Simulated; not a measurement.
# O6WBa2Ru, LDA with spin-orbit coupling: a self-consistent calculation at fixed positions

Program: an electronic-structure code (development build), plane waves with its own PAW datasets. The cell is a known structure type with other elements put in, at an estimated volume. It was generated, and needn't be a real material.

## Input

Lengths are in Å, energies in eV and positions fractional. Keys for the starting density, mixing and convergence are left out.

```yaml
crystal:
  lattice:
    - [0.0, 4.093324, 4.093324]
    - [4.093324, 0.0, 4.093324]
    - [4.093324, 4.093324, 0.0]
  atoms:
    - { symbol: O, position: [0.77, 0.23, 0.23] }
    - { symbol: O, position: [0.23, 0.77, 0.23] }
    - { symbol: O, position: [0.23, 0.77, 0.77] }
    - { symbol: O, position: [0.77, 0.23, 0.77] }
    - { symbol: O, position: [0.23, 0.23, 0.77] }
    - { symbol: O, position: [0.77, 0.77, 0.23] }
    - { symbol: W, position: [0.0, 0.0, 0.0] }
    - { symbol: Ba, position: [0.25, 0.25, 0.25] }
    - { symbol: Ba, position: [0.75, 0.75, 0.75] }
    - { symbol: Ru, position: [0.5, 0.5, 0.5] }
kpoints:
  mp_grid: { grid: [4, 4, 4], shift: [0.0, 0.0, 0.0] }
magnetization:
  noncollinear: true
  spin_orbit: true
scf:
  occupations: { method: fermi_dirac, width: 0.0876 }
hamiltonian:
  pseudopotentials: { kind: paw_fr }
  xc: lda
basis:
  ecutwfc: 420
```

## Result

- Free energy: -30820.9010 eV per cell, -3082.0901 eV per atom (its zero depends on the PAW datasets)
- Energy extrapolated to zero smearing: -30820.8950 eV per cell
- Valence electrons: 86
- k-points at the start of the run: 8
- Spin: spinor wavefunctions, with every site's spin moment under 0.01 μB

Electrons near each atom are the smooth valence density's integral over a sphere (radii in Å: O 0.95, W 1.40, Ba 1.40, Ru 1.40). The spheres may overlap, only waves up to 11 Å⁻¹ are summed, and the values aren't ionic charges.

| Atom | Electrons |
|---|---|
| O 1 | 5.72 |
| O 2 | 5.72 |
| O 3 | 5.72 |
| O 4 | 5.72 |
| O 5 | 5.72 |
| O 6 | 5.72 |
| W 7 | 14.00 |
| Ba 8 | 7.38 |
| Ba 9 | 7.38 |
| Ru 10 | 14.92 |

Long-wave Fourier components of the smooth valence density, as its integral over the cell times exp(-iG·r), in electrons:

| h k l | d, Å | Re | Im |
|---|---|---|---|
| 0 1 0 | 4.727 | 1.58 | 0.00 |
| 1 0 0 | 4.727 | 1.58 | 0.00 |
| 1 1 1 | 4.727 | 1.58 | 0.00 |
| 0 0 1 | 4.727 | 1.58 | 0.00 |
| 0 1 1 | 4.093 | 21.2 | 0.00 |
| 1 0 1 | 4.093 | 21.2 | 0.00 |
| 1 1 0 | 4.093 | 21.2 | 0.00 |
| 1 2 1 | 2.894 | 14.3 | 0.00 |
| 1 -1 0 | 2.894 | 14.3 | 0.00 |
| 2 1 1 | 2.894 | 14.3 | 0.00 |
| 0 1 -1 | 2.894 | 14.3 | 0.00 |
| 1 0 -1 | 2.894 | 14.3 | 0.00 |
| 1 1 2 | 2.894 | 14.3 | 0.00 |
| 0 2 1 | 2.468 | -3.17 | 0.00 |

This state isn't known to be the ground state.
